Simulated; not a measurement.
# Sr2Zn4, a composed functional: a self-consistent calculation at fixed positions

Program: an electronic-structure code (development build), plane waves with its own PAW datasets. The cell is strained, with displaced atoms. It was generated, and needn't be a real material.

## Input

Lengths are in Å, energies in eV and positions fractional. Keys for the starting density, mixing and convergence are left out.

```yaml
crystal:
  lattice:
    - [-2.24113, 3.764978, 3.851159]
    - [4.758762, 0.11071, 0.058621]
    - [2.421709, 3.798323, -3.774041]
  atoms:
    - { symbol: Sr, position: [0.309333, 0.046474, 0.195541] }
    - { symbol: Sr, position: [0.705036, 0.974585, 0.794221] }
    - { symbol: Zn, position: [0.270765, 0.334784, 0.594322] }
    - { symbol: Zn, position: [0.873536, 0.321455, 0.23203] }
    - { symbol: Zn, position: [0.747699, 0.670553, 0.416023] }
    - { symbol: Zn, position: [0.086457, 0.665778, 0.762894] }
kpoints:
  mp_grid: { grid: [2, 3, 2], shift: [0, 0, 0] }
magnetization:
  spin_polarized: false
scf:
  occupations: { method: fermi_dirac }
hamiltonian:
  pseudopotentials: { kind: paw }
  xc:
    exchange: hjs_pbesol
    correlation: pbesol
    exx: { coeff: 0.231, omega: 0.23 }
basis:
  ecutwfc: 420
```

## Result

The hybrid ran on the mesh above. Its free energy and density were then corrected to a 4×5×4 mesh, by adding the change that a PBEsol run showed between the two meshes.

- Free energy: -20180.5985 eV per cell, -3363.4331 eV per atom (its zero depends on the PAW datasets)
- Valence electrons: 68
- k-points at the start of the run: 8
- Spin: not polarised

Electrons near each atom are the smooth valence density's integral over a sphere (radii in Å: Sr 1.40, Zn 1.40). The spheres may overlap, only waves up to 11 Å⁻¹ are summed, and the values aren't ionic charges.

| Atom | Electrons |
|---|---|
| Sr 1 | 8.05 |
| Sr 2 | 8.08 |
| Zn 3 | 11.16 |
| Zn 4 | 11.21 |
| Zn 5 | 11.28 |
| Zn 6 | 11.23 |

Long-wave Fourier components of the smooth valence density, as its integral over the cell times exp(-iG·r), in electrons:

| h k l | d, Å | Re | Im |
|---|---|---|---|
| 1 0 0 | 5.439 | 10.2 | 2.43 |
| 0 0 1 | 5.335 | -11.4 | 0.78 |
| 0 1 1 | 4.111 | 0.19 | -1.90 |
| 0 1 0 | 4.087 | -6.74 | -1.01 |
| 1 -1 -1 | 3.999 | -8.67 | -0.68 |
| 1 -1 0 | 3.942 | -1.44 | -2.27 |
| 1 0 -1 | 3.841 | -9.70 | -1.67 |
| 1 0 1 | 3.778 | 12.5 | 0.99 |
| 1 1 0 | 2.852 | -15.2 | 2.00 |
| 1 1 1 | 2.847 | -17.1 | -2.94 |
| 0 1 2 | 2.787 | -19.2 | 1.68 |
| 0 1 -1 | 2.764 | 16.9 | -0.10 |
| 1 -1 -2 | 2.764 | 18.8 | 0.49 |
| 2 -1 -1 | 2.737 | -15.8 | 1.66 |

This state isn't known to be the ground state.
